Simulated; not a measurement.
# AuMg, r2SCAN: a self-consistent calculation at fixed positions

Program: an electronic-structure code (development build), plane waves with its own PAW datasets. The cell is a known structure type with other elements put in, then strained and with its atoms displaced. It was generated, and needn't be a real material.

## Input

Lengths are in Å, energies in eV and positions fractional. Keys for the starting density, mixing and convergence are left out.

```yaml
crystal:
  lattice:
    - [3.284818, -0.039727, -0.032597]
    - [-0.039727, 3.296471, -0.043018]
    - [-0.032597, -0.043018, 3.294926]
  atoms:
    - { symbol: Au, position: [0.594711, 0.538546, 0.49343] }
    - { symbol: Mg, position: [0.014116, 0.970533, 0.006989] }
kpoints:
  mp_grid: { grid: [6, 6, 6], shift: [0.0, 0.5, 0.0] }
magnetization:
  spin_polarized: false
scf:
  occupations: { method: fermi_dirac }
  lower_state_search: "off"
hamiltonian:
  pseudopotentials: { kind: paw }
  xc: r2scan
basis:
  ecutwfc: 500
```

## Result

- Free energy: -15090.9143 eV per cell, -7545.4571 eV per atom (its zero depends on the PAW datasets)
- Energy extrapolated to zero smearing: -15090.9050 eV per cell
- Valence electrons: 29
- k-points at the start of the run: 108
- Spin: not polarised

Electrons near each atom are the smooth valence density's integral over a sphere (radii in Å: Au 1.40, Mg 1.40). The spheres may overlap, only waves up to 11 Å⁻¹ are summed, and the values aren't ionic charges.

| Atom | Electrons |
|---|---|
| Au 1 | 17.93 |
| Mg 2 | 9.11 |

Long-wave Fourier components of the smooth valence density, as its integral over the cell times exp(-iG·r), in electrons:

| h k l | d, Å | Re | Im |
|---|---|---|---|
| 0 1 0 | 3.295 | -5.06 | 4.46 |
| 0 0 1 | 3.294 | -5.31 | -0.85 |
| 1 0 0 | 3.284 | -3.12 | 6.50 |
| 0 1 -1 | 2.361 | 14.8 | -1.09 |
| 1 -1 0 | 2.355 | 14.5 | -4.80 |
| 1 0 -1 | 2.349 | 13.5 | -5.60 |
| 1 0 1 | 2.302 | 13.6 | -5.40 |
| 0 1 1 | 2.299 | 14.6 | -0.86 |
| 1 1 0 | 2.298 | 12.0 | -5.84 |
| 1 -1 1 | 1.920 | -0.88 | 0.25 |
| 1 1 -1 | 1.914 | 1.41 | 5.79 |
| 1 -1 -1 | 1.912 | -0.53 | 1.21 |
| 1 1 1 | 1.856 | 1.19 | 4.67 |
| 0 2 0 | 1.647 | 8.90 | -0.41 |

This state isn't known to be the ground state.
